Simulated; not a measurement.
# Ba2YCu3O7, PBEsol: a self-consistent calculation at fixed positions

Program: an electronic-structure code (development build), plane waves with its own PAW datasets. The cell matches entry 1001452 of the Crystallography Open Database, at 0.965 times its volume per atom.

## Input

Lengths are in Å, energies in eV and positions fractional. Keys for the starting density, mixing and convergence are left out.

```yaml
crystal:
  lattice:
    - [3.76829805, 0.0, 0.0]
    - [0.0, 3.83530671, 0.0]
    - [0.0, 0.0, 11.49455436]
  atoms:
    - { symbol: Ba, position: [0.5, 0.5, 0.1826] }
    - { symbol: Ba, position: [0.5, 0.5, 0.8174] }
    - { symbol: "Y", position: [0.5, 0.5, 0.5] }
    - { symbol: Cu, position: [0.0, 0.0, 0.0] }
    - { symbol: Cu, position: [0.0, 0.0, 0.3542] }
    - { symbol: Cu, position: [0.0, 0.0, 0.6458] }
    - { symbol: O, position: [0.0, 0.0, 0.1595] }
    - { symbol: O, position: [0.0, 0.0, 0.8405] }
    - { symbol: O, position: [0.5, 0.0, 0.3773] }
    - { symbol: O, position: [0.5, 0.0, 0.6227] }
    - { symbol: O, position: [0.0, 0.5, 0.3769] }
    - { symbol: O, position: [0.0, 0.5, 0.6231] }
    - { symbol: O, position: [0.0, 0.5, 0.0] }
kpoints:
  mp_grid: { grid: [5, 5, 2], shift: [0.5, 0.5, 0.0] }
magnetization:
  spin_polarized: false
scf:
  occupations: { method: methfessel_paxton, width: 0.0458 }
  lower_state_search: "off"
hamiltonian:
  pseudopotentials: { kind: paw }
  xc: pbesol
basis:
  ecutwfc: 420
```

## Result

- Free energy: -39219.2581 eV per cell, -3016.8660 eV per atom (its zero depends on the PAW datasets)
- Energy extrapolated to zero smearing: -39219.2582 eV per cell
- Valence electrons: 130
- k-points at the start of the run: 18
- Spin: not polarised

Electrons near each atom are the smooth valence density's integral over a sphere (radii in Å: Ba 1.40, Y 1.40, Cu 1.40, O 0.95). The spheres may overlap, only waves up to 11 Å⁻¹ are summed, and the values aren't ionic charges.

| Atom | Electrons |
|---|---|
| Ba 1 | 7.41 |
| Ba 2 | 7.41 |
| Y 3 | 9.06 |
| Cu 4 | 19.53 |
| Cu 5 | 19.34 |
| Cu 6 | 19.34 |
| O 7 | 5.63 |
| O 8 | 5.63 |
| O 9 | 5.69 |
| O 10 | 5.69 |
| O 11 | 5.68 |
| O 12 | 5.68 |
| O 13 | 5.60 |

Long-wave Fourier components of the smooth valence density, as its integral over the cell times exp(-iG·r), in electrons:

| h k l | d, Å | Re | Im |
|---|---|---|---|
| 0 0 1 | 11.495 | -11.4 | 0.00 |
| 0 0 2 | 5.747 | 8.84 | 0.00 |
| 0 1 0 | 3.835 | 35.7 | 0.00 |
| 0 0 3 | 3.832 | 37.3 | 0.00 |
| 1 0 0 | 3.768 | 46.0 | 0.00 |
| 0 1 1 | 3.638 | -0.51 | 0.00 |
| 0 1 -1 | 3.638 | -0.51 | 0.00 |
| 1 0 1 | 3.581 | 9.51 | 0.00 |
| 1 0 -1 | 3.581 | 9.51 | 0.00 |
| 0 1 2 | 3.190 | -1.98 | 0.00 |
| 0 1 -2 | 3.190 | -1.98 | 0.00 |
| 1 0 2 | 3.151 | 7.21 | 0.00 |
| 1 0 -2 | 3.151 | 7.21 | 0.00 |
| 0 0 4 | 2.874 | -24.9 | 0.00 |

This state isn't known to be the ground state.
